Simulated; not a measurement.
# Nb6Pd2, a composed functional: a self-consistent calculation at fixed positions

Program: an electronic-structure code (development build), plane waves with its own PAW datasets. The cell is a known structure type with other elements put in, then strained and with its atoms displaced. It was generated, and needn't be a real material.

## Input

Lengths are in Å, energies in eV and positions fractional. Keys for the starting density, mixing and convergence are left out.

```yaml
crystal:
  lattice:
    - [5.17249, -0.007009, 0.0318]
    - [-0.007009, 5.22136, -0.014155]
    - [0.0318, -0.014155, 5.216335]
  atoms:
    - { symbol: Nb, position: [0.263058, 0.994343, 0.511945] }
    - { symbol: Nb, position: [0.485931, 0.758416, 0.971803] }
    - { symbol: Nb, position: [0.746108, 0.012294, 0.500353] }
    - { symbol: Nb, position: [0.505603, 0.241711, 0.003473] }
    - { symbol: Nb, position: [0.004943, 0.513443, 0.768364] }
    - { symbol: Nb, position: [0.000379, 0.492667, 0.255269] }
    - { symbol: Pd, position: [0.997944, 0.979154, 0.025792] }
    - { symbol: Pd, position: [0.45852, 0.507963, 0.530036] }
kpoints:
  mp_grid: { grid: [4, 4, 4], shift: [0.0, 0.5, 0.5] }
magnetization:
  spin_polarized: false
scf:
  occupations: { method: gaussian, width: 0.1899 }
  lower_state_search: "off"
hamiltonian:
  pseudopotentials: { kind: paw }
  xc: { exchange: b88, correlation: pbe }
basis:
  ecutwfc: 420
```

## Result

- Free energy: -41384.3053 eV per cell, -5173.0382 eV per atom (its zero depends on the PAW datasets)
- Energy extrapolated to zero smearing: -41384.2288 eV per cell
- Valence electrons: 114
- k-points at the start of the run: 32
- Spin: not polarised

Electrons near each atom are the smooth valence density's integral over a sphere (radii in Å: Nb 1.40, Pd 1.40). The spheres may overlap, only waves up to 11 Å⁻¹ are summed, and the values aren't ionic charges.

| Atom | Electrons |
|---|---|
| Nb 1 | 11.50 |
| Nb 2 | 11.51 |
| Nb 3 | 11.45 |
| Nb 4 | 11.44 |
| Nb 5 | 11.49 |
| Nb 6 | 11.43 |
| Pd 7 | 17.51 |
| Pd 8 | 17.55 |

Long-wave Fourier components of the smooth valence density, as its integral over the cell times exp(-iG·r), in electrons:

| h k l | d, Å | Re | Im |
|---|---|---|---|
| 0 1 0 | 5.221 | 0.98 | 2.75 |
| 0 0 1 | 5.216 | 0.80 | 2.74 |
| 1 0 0 | 5.172 | -0.54 | -4.63 |
| 0 1 -1 | 3.700 | 12.4 | 5.25 |
| 1 0 1 | 3.695 | 12.7 | -2.95 |
| 0 1 1 | 3.680 | 7.23 | -2.49 |
| 1 -1 0 | 3.679 | 5.66 | 2.44 |
| 1 1 0 | 3.670 | 9.93 | 5.32 |
| 1 0 -1 | 3.650 | 9.36 | 8.96 |
| 1 -1 1 | 3.025 | -1.14 | -5.09 |
| 1 1 1 | 3.008 | 0.29 | -0.18 |
| 1 1 -1 | 2.994 | -0.87 | -0.92 |
| 1 -1 -1 | 2.989 | 0.95 | -5.08 |
| 0 2 0 | 2.611 | 31.7 | 0.73 |

This state isn't known to be the ground state.
